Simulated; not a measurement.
# O4Zr2, r2SCAN: a self-consistent calculation at fixed positions

Program: an electronic-structure code (development build), plane waves with its own PAW datasets. The cell is strained, with displaced atoms. It was generated, and needn't be a real material.

## Input

Lengths are in Å, energies in eV and positions fractional. Keys for the starting density, mixing and convergence are left out.

```yaml
crystal:
  lattice:
    - [3.49871538, -0.00770417, 0.01966115]
    - [-0.00770417, 3.51030655, -0.01582155]
    - [0.02836611, -0.02282653, 5.02873909]
  atoms:
    - { symbol: O, position: [0.01119407, 0.5246656, 0.02594322] }
    - { symbol: O, position: [0.9934546, 0.5083063, 0.55885078] }
    - { symbol: O, position: [0.4616912, 0.97200059, 0.44077818] }
    - { symbol: O, position: [0.53956394, 0.00073242, 0.9337066] }
    - { symbol: Zr, position: [0.00223325, 0.99389645, 0.00278211] }
    - { symbol: Zr, position: [0.51698713, 0.48815655, 0.4872351] }
kpoints:
  mp_grid: { grid: [5, 5, 4], shift: [0.0, 0.0, 0.0] }
magnetization:
  spin_polarized: false
scf:
  occupations: { method: fermi_dirac }
  lower_state_search: "off"
hamiltonian:
  pseudopotentials: { kind: paw }
  xc: r2scan
basis:
  ecutwfc: 500
```

## Result

- Free energy: -10662.8014 eV per cell, -1777.1336 eV per atom (its zero depends on the PAW datasets)
- Energy extrapolated to zero smearing: -10662.8014 eV per cell
- Valence electrons: 48
- k-points at the start of the run: 51
- Spin: not polarised

Electrons near each atom are the smooth valence density's integral over a sphere (radii in Å: O 0.95, Zr 1.40). The spheres may overlap, only waves up to 11 Å⁻¹ are summed, and the values aren't ionic charges.

| Atom | Electrons |
|---|---|
| O 1 | 6.20 |
| O 2 | 6.13 |
| O 3 | 6.13 |
| O 4 | 6.16 |
| Zr 5 | 12.76 |
| Zr 6 | 12.38 |

Long-wave Fourier components of the smooth valence density, as its integral over the cell times exp(-iG·r), in electrons:

| h k l | d, Å | Re | Im |
|---|---|---|---|
| 0 0 1 | 5.028 | 0.26 | 0.46 |
| 0 1 0 | 3.510 | 0.03 | 1.64 |
| 1 0 0 | 3.498 | 0.36 | 0.54 |
| 0 1 -1 | 2.890 | 10.9 | 0.69 |
| 1 0 1 | 2.887 | 10.7 | 1.88 |
| 0 1 1 | 2.866 | 11.4 | 0.03 |
| 1 0 -1 | 2.857 | 12.5 | -0.23 |
| 0 0 2 | 2.514 | 22.5 | 2.33 |
| 1 -1 0 | 2.483 | -6.63 | -1.09 |
| 1 1 0 | 2.473 | -6.12 | 0.28 |
| 1 -1 1 | 2.239 | -0.40 | 0.34 |
| 1 1 1 | 2.220 | -0.97 | 1.83 |
| 1 1 -1 | 2.217 | 0.58 | 4.42 |
| 1 -1 -1 | 2.214 | 0.46 | 2.68 |

This state isn't known to be the ground state.
